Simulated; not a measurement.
# Ce3Au3Re3, r2SCAN: a self-consistent calculation at fixed positions

Program: an electronic-structure code (development build), plane waves with its own PAW datasets. The cell is a known structure type with other elements put in, then strained and with its atoms displaced. It was generated, and needn't be a real material.

## Input

Lengths are in Å, energies in eV and positions fractional. Keys for the starting density, mixing and convergence are left out.

```yaml
crystal:
  lattice:
    - [3.852291, 6.882393, -0.124875]
    - [-4.008828, 6.972769, -0.023475]
    - [-0.054231, -0.045807, 4.329294]
  atoms:
    - { symbol: Ce, position: [0.593174, 0.409081, 0.481642] }
    - { symbol: Ce, position: [0.422772, 0.996113, 0.504632] }
    - { symbol: Ce, position: [0.999015, 0.578145, 0.526656] }
    - { symbol: Au, position: [0.000312, 0.988621, 0.48372] }
    - { symbol: Re, position: [0.243075, 0.741692, 0.005391] }
    - { symbol: Re, position: [0.766266, 0.998361, 0.008084] }
    - { symbol: Re, position: [0.984474, 0.23833, 0.009946] }
    - { symbol: Au, position: [0.327761, 0.337443, 0.007644] }
    - { symbol: Au, position: [0.668814, 0.668935, 0.983774] }
kpoints:
  mp_grid: { grid: [3, 3, 4], shift: [0.5, 0.0, 0.0] }
magnetization:
  spin_polarized: false
scf:
  occupations: { method: fermi_dirac }
  lower_state_search: standard
hamiltonian:
  pseudopotentials: { kind: paw }
  xc: r2scan
basis:
  ecutwfc: 500
```

## Result

- Free energy: -91896.3354 eV per cell, -10210.7039 eV per atom (its zero depends on the PAW datasets)
- Energy extrapolated to zero smearing: -91895.9258 eV per cell
- Valence electrons: 138
- k-points at the start of the run: 19
- Spin: not polarised

Electrons near each atom are the smooth valence density's integral over a sphere (radii in Å: Ce 1.40, Au 1.40, Re 1.40). The spheres may overlap, only waves up to 11 Å⁻¹ are summed, and the values aren't ionic charges.

| Atom | Electrons |
|---|---|
| Ce 1 | 9.17 |
| Ce 2 | 9.15 |
| Ce 3 | 9.17 |
| Au 4 | 17.91 |
| Re 5 | 13.15 |
| Re 6 | 13.18 |
| Re 7 | 13.15 |
| Au 8 | 17.85 |
| Au 9 | 17.86 |

Long-wave Fourier components of the smooth valence density, as its integral over the cell times exp(-iG·r), in electrons:

| h k l | d, Å | Re | Im |
|---|---|---|---|
| 1 1 0 | 6.925 | 8.76 | 2.42 |
| 0 1 0 | 6.903 | 6.30 | 1.29 |
| 1 0 0 | 6.767 | 8.88 | 1.93 |
| 0 0 1 | 4.327 | 26.8 | -1.76 |
| 1 2 0 | 4.021 | 24.2 | 7.08 |
| 2 1 0 | 3.941 | 28.8 | -5.13 |
| 1 -1 0 | 3.929 | 23.9 | 8.67 |
| 1 1 -1 | 3.706 | -12.1 | 4.61 |
| 1 0 -1 | 3.701 | -9.95 | 1.20 |
| 0 1 1 | 3.686 | -15.9 | -2.72 |
| 0 1 -1 | 3.647 | -10.2 | 2.03 |
| 1 1 1 | 3.635 | -9.36 | -3.45 |
| 1 0 1 | 3.593 | -12.1 | -0.79 |
| 2 2 0 | 3.462 | 3.49 | 2.38 |

This state isn't known to be the ground state.
